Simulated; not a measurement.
# Ag2F4Rh2, LDA +U: a self-consistent calculation at fixed positions

Program: an electronic-structure code (development build), plane waves with its own PAW datasets. The cell is a known structure type with other elements put in, at an estimated volume. It was generated, and needn't be a real material.

## Input

Lengths are in Å, energies in eV and positions fractional. Keys for the starting density, mixing and convergence are left out.

```yaml
crystal:
  lattice:
    - [6.274812, 0.0, 0.0]
    - [-1.568703, 2.717076, 0.0]
    - [0.0, -1.81138, 5.243188]
  atoms:
    - { symbol: Ag, position: [0.0, 0.0, 0.0] }
    - { symbol: Ag, position: [0.5, 0.0, 0.0] }
    - { symbol: F, position: [0.117, 0.468, 0.702] }
    - { symbol: F, position: [0.617, 0.468, 0.702] }
    - { symbol: F, position: [0.383, 0.532, 0.298] }
    - { symbol: F, position: [0.883, 0.532, 0.298] }
    - { symbol: Rh, position: [0.25, 0.0, 0.5], spin: 1.0 }
    - { symbol: Rh, position: [0.75, 0.0, 0.5], spin: -1.0 }
kpoints:
  mp_grid: { grid: [4, 7, 4], shift: [0.0, 0.0, 0.0] }
magnetization:
  spin_polarized: true
scf:
  occupations: { method: tetrahedron }
hamiltonian:
  pseudopotentials: { kind: paw }
  xc: lda
  hubbard:
    projectors: all-electron-ortho-atomic
    sites:
      - { species: Rh, l: d, u_eff: 3.14 }
      - { species: F, l: p, u_eff: 0.0 }
    v: [{ species: [Rh, F], l: [d, p], v: 0.47, r_cut: 2.518 }]
basis:
  ecutwfc: 420
```

## Result

- Free energy: -30636.4288 eV per cell, -3829.5536 eV per atom (its zero depends on the PAW datasets)
- Valence electrons: 100
- k-points at the start of the run: 58
- Spin: collinear
- Total spin moment of the cell: about 0.0 μB

Electrons near each atom are the smooth valence density's integral over a sphere (radii in Å: Ag 1.40, F 0.96, Rh 1.40). The spheres may overlap, only waves up to 11 Å⁻¹ are summed, and the values aren't ionic charges. The spin moments are the program's own, from other spheres that don't overlap.

| Atom | Electrons | Spin moment, μB |
|---|---|---|
| Ag 1 | 18.04 | 0.00 |
| Ag 2 | 18.04 | 0.00 |
| F 3 | 6.75 | -0.01 |
| F 4 | 6.75 | 0.01 |
| F 5 | 6.75 | -0.01 |
| F 6 | 6.75 | 0.01 |
| Rh 7 | 16.45 | 1.10 |
| Rh 8 | 16.45 | -1.10 |

Long-wave Fourier components of the smooth valence density, as its integral over the cell times exp(-iG·r), in electrons:

| h k l | d, Å | Re | Im |
|---|---|---|---|
| 0 0 1 | 5.243 | -3.53 | 0.00 |
| 2 -1 0 | 2.677 | 5.72 | 0.00 |
| 0 1 -1 | 2.677 | 5.72 | 0.00 |
| 2 0 0 | 2.677 | 5.77 | 0.00 |
| 0 0 2 | 2.622 | 25.3 | 0.00 |
| 0 1 0 | 2.568 | 21.8 | 0.00 |
| 2 -1 1 | 2.568 | 21.8 | 0.00 |
| 2 0 -1 | 2.568 | 21.8 | 0.00 |
| 2 0 1 | 2.235 | 51.2 | 0.00 |
| 0 1 -2 | 2.235 | 51.4 | 0.00 |
| 2 -1 -1 | 2.235 | 51.4 | 0.00 |
| 0 1 1 | 2.056 | 11.2 | 0.00 |
| 2 -1 2 | 2.056 | 11.2 | 0.00 |
| 2 0 -2 | 2.056 | 11.1 | 0.00 |

This state isn't known to be the ground state.
